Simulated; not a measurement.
# CoTi, a composed functional: a self-consistent calculation at fixed positions

Program: an electronic-structure code (development build), plane waves with its own PAW datasets. The cell is a known structure type with other elements put in, at an estimated volume. It was generated, and needn't be a real material.

## Input

Lengths are in Å, energies in eV and positions fractional. Keys for the starting density, mixing and convergence are left out.

```yaml
crystal:
  lattice:
    - [2.92077098, 0.0, 0.0]
    - [0.0, 2.92077098, 0.0]
    - [0.0, 0.0, 3.1013355]
  atoms:
    - { symbol: Co, position: [0.5, 0.5, 0.5] }
    - { symbol: Ti, position: [0.0, 0.0, 0.0] }
kpoints:
  mp_grid: { grid: [6, 6, 6], shift: [0.5, 0.5, 0.5] }
magnetization:
  spin_polarized: false
scf:
  occupations: { method: gaussian, width: 0.0122 }
  lower_state_search: "off"
hamiltonian:
  pseudopotentials: { kind: paw }
  xc: { exchange: { rpbe: 0.14, slater: 0.86 }, correlation: pbesol }
basis:
  ecutwfc: 420
```

## Result

- Free energy: -7494.8043 eV per cell, -3747.4021 eV per atom (its zero depends on the PAW datasets)
- Energy extrapolated to zero smearing: -7494.8041 eV per cell
- Valence electrons: 29
- k-points at the start of the run: 18
- Spin: not polarised

Electrons near each atom are the smooth valence density's integral over a sphere (radii in Å: Co 1.39, Ti 1.40). The spheres may overlap, only waves up to 11 Å⁻¹ are summed, and the values aren't ionic charges.

| Atom | Electrons |
|---|---|
| Co 1 | 16.90 |
| Ti 2 | 11.25 |

Long-wave Fourier components of the smooth valence density, as its integral over the cell times exp(-iG·r), in electrons:

| h k l | d, Å | Re | Im |
|---|---|---|---|
| 0 0 1 | 3.101 | -5.35 | 0.00 |
| 0 1 0 | 2.921 | -5.32 | 0.00 |
| 1 0 0 | 2.921 | -5.32 | 0.00 |
| 0 1 1 | 2.126 | 15.1 | 0.00 |
| 0 1 -1 | 2.126 | 15.1 | 0.00 |
| 1 0 1 | 2.126 | 15.1 | 0.00 |
| 1 0 -1 | 2.126 | 15.1 | 0.00 |
| 1 1 0 | 2.065 | 14.7 | 0.00 |
| 1 -1 0 | 2.065 | 14.7 | 0.00 |
| 1 1 1 | 1.719 | -4.35 | 0.00 |
| 1 1 -1 | 1.719 | -4.35 | 0.00 |
| 1 -1 1 | 1.719 | -4.35 | 0.00 |
| 1 -1 -1 | 1.719 | -4.35 | 0.00 |
| 0 0 2 | 1.551 | 10.5 | 0.00 |

This state isn't known to be the ground state.
